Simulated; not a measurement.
# Pt2Cu2As2Se4, HSE06: a self-consistent calculation at fixed positions

Program: an electronic-structure code (development build), plane waves with its own PAW datasets. The cell is a known structure type with other elements put in, then strained and with its atoms displaced. It was generated, and needn't be a real material.

## Input

Lengths are in Å, energies in eV and positions fractional. Keys for the starting density, mixing and convergence are left out.

```yaml
crystal:
  lattice:
    - [3.719666, -0.056514, -0.003343]
    - [1.97927, -8.434939, -0.19256]
    - [0.005209, -0.140725, -6.26033]
  atoms:
    - { symbol: Pt, position: [0.229397, 0.628559, 0.76469] }
    - { symbol: Pt, position: [0.862757, 0.362918, 0.241318] }
    - { symbol: Cu, position: [0.510063, 0.07749, 0.759315] }
    - { symbol: Cu, position: [0.641052, 0.907794, 0.238277] }
    - { symbol: As, position: [0.314596, 0.537068, 0.121071] }
    - { symbol: As, position: [0.814922, 0.45851, 0.606739] }
    - { symbol: Se, position: [0.479618, 0.157497, 0.350431] }
    - { symbol: Se, position: [0.618185, 0.83722, 0.853366] }
    - { symbol: Se, position: [0.162981, 0.781828, 0.336359] }
    - { symbol: Se, position: [0.978039, 0.216573, 0.84292] }
kpoints:
  mp_grid: { grid: [3, 1, 2], shift: [0, 0, 0] }
magnetization:
  spin_polarized: false
scf:
  occupations: { method: fermi_dirac }
hamiltonian:
  pseudopotentials: { kind: paw }
  xc: hse06
basis:
  ecutwfc: 420
```

## Result

The hybrid ran on the mesh above. Its free energy and density were then corrected to a 5×2×3 mesh, by adding the change that a PBE run showed between the two meshes.

- Free energy: -69897.0851 eV per cell, -6989.7085 eV per atom (its zero depends on the PAW datasets)
- Valence electrons: 168
- k-points at the start of the run: 4
- Spin: not polarised

Electrons near each atom are the smooth valence density's integral over a sphere (radii in Å: Pt 1.40, Cu 1.40, As 1.40, Se 1.40). The spheres may overlap, only waves up to 11 Å⁻¹ are summed, and the values aren't ionic charges.

| Atom | Electrons |
|---|---|
| Pt 1 | 17.07 |
| Pt 2 | 17.12 |
| Cu 3 | 19.22 |
| Cu 4 | 19.19 |
| As 5 | 14.33 |
| As 6 | 14.08 |
| Se 7 | 15.15 |
| Se 8 | 15.29 |
| Se 9 | 15.30 |
| Se 10 | 15.22 |

Long-wave Fourier components of the smooth valence density, as its integral over the cell times exp(-iG·r), in electrons:

| h k l | d, Å | Re | Im |
|---|---|---|---|
| 0 1 0 | 8.398 | 3.98 | 0.78 |
| 0 0 1 | 6.255 | 4.60 | -1.41 |
| 0 1 1 | 5.129 | 4.69 | 5.62 |
| 0 1 -1 | 4.912 | -2.50 | 3.96 |
| 0 2 0 | 4.199 | -0.57 | 1.30 |
| 1 1 0 | 3.653 | -17.8 | 6.93 |
| 1 0 0 | 3.608 | -18.6 | 8.28 |
| 0 2 1 | 3.561 | 35.3 | 2.57 |
| 0 2 -1 | 3.416 | -35.2 | -3.01 |
| 1 1 1 | 3.169 | 9.22 | -6.53 |
| 1 1 -1 | 3.140 | -11.1 | 7.15 |
| 1 2 0 | 3.140 | -62.7 | 22.5 |
| 1 0 -1 | 3.138 | -3.85 | -3.30 |
| 0 0 2 | 3.128 | -64.9 | 21.7 |

This state isn't known to be the ground state.
